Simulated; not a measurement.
# O7Be4Te, PBE: a self-consistent calculation at fixed positions

Program: an electronic-structure code (development build), plane waves with its own PAW datasets. The cell is a slab in vacuum. It was generated, and needn't be a real material.

## Input

Lengths are in Å, energies in eV and positions fractional. Keys for the starting density, mixing and convergence are left out.

```yaml
crystal:
  lattice:
    - [5.167196, 0.0, 0.0]
    - [-0.133559, -5.221548, 0.0]
    - [0.0, 0.0, 14.645217]
  atoms:
    - { symbol: O, position: [0.939597, 0.563851, 0.095081] }
    - { symbol: O, position: [0.674797, 0.314259, 0.227621] }
    - { symbol: O, position: [0.431477, 0.560609, 0.088742] }
    - { symbol: O, position: [0.175379, 0.825043, 0.226566] }
    - { symbol: O, position: [0.931214, 0.070494, 0.096812] }
    - { symbol: O, position: [0.182559, 0.323374, 0.223724] }
    - { symbol: O, position: [0.685483, 0.842001, 0.225307] }
    - { symbol: Be, position: [0.692013, 0.562754, 0.035532] }
    - { symbol: Be, position: [0.935758, 0.828208, 0.158122] }
    - { symbol: Be, position: [0.939971, 0.320698, 0.159487] }
    - { symbol: Be, position: [0.182814, 0.560464, 0.03058] }
    - { symbol: Te, position: [0.434608, 0.581801, 0.223501] }
kpoints:
  mp_grid: { grid: [4, 4, 1], shift: [0.0, 0.5, 0.0] }
magnetization:
  spin_polarized: false
scf:
  occupations: { method: fermi_dirac }
  lower_state_search: "off"
hamiltonian:
  pseudopotentials: { kind: paw }
  xc: pbe
basis:
  ecutwfc: 420
```

## Result

- Free energy: -11319.7601 eV per cell, -943.3133 eV per atom (its zero depends on the PAW datasets)
- Energy extrapolated to zero smearing: -11319.6751 eV per cell
- Valence electrons: 66
- k-points at the start of the run: 8
- Spin: not polarised

Electrons near each atom are the smooth valence density's integral over a sphere (radii in Å: O 0.95, Be 1.31, Te 1.40). The spheres may overlap, only waves up to 11 Å⁻¹ are summed, and the values aren't ionic charges.

| Atom | Electrons |
|---|---|
| O 1 | 5.97 |
| O 2 | 5.67 |
| O 3 | 5.90 |
| O 4 | 5.74 |
| O 5 | 5.70 |
| O 6 | 5.77 |
| O 7 | 5.73 |
| Be 8 | 3.34 |
| Be 9 | 4.89 |
| Be 10 | 4.89 |
| Be 11 | 3.28 |
| Te 12 | 15.35 |

Long-wave Fourier components of the smooth valence density, as the integral over the cell of the density times exp(-iG·r), in electrons:

| h k l | d, Å | Re | Im |
|---|---|---|---|
| 0 0 1 | 14.645 | 26.6 | -52.8 |
| 0 0 2 | 7.323 | -27.4 | -31.6 |
| 0 1 0 | 5.221 | -16.9 | 8.18 |
| 1 0 0 | 5.165 | -3.85 | -1.93 |
| 0 1 1 | 4.918 | -1.27 | 15.8 |
| 0 1 -1 | 4.918 | -14.2 | -9.42 |
| 0 0 3 | 4.882 | -19.2 | 12.6 |
| 1 0 1 | 4.871 | 0.68 | 7.34 |
| 1 0 -1 | 4.871 | 6.24 | -4.91 |
| 0 1 2 | 4.251 | 8.50 | 4.62 |
| 0 1 -2 | 4.251 | 1.48 | -11.6 |
| 1 0 2 | 4.221 | 11.6 | 1.61 |
| 1 0 -2 | 4.221 | 9.69 | 7.43 |
| 1 -1 0 | 3.720 | 9.29 | 12.6 |

This state isn't known to be the ground state.
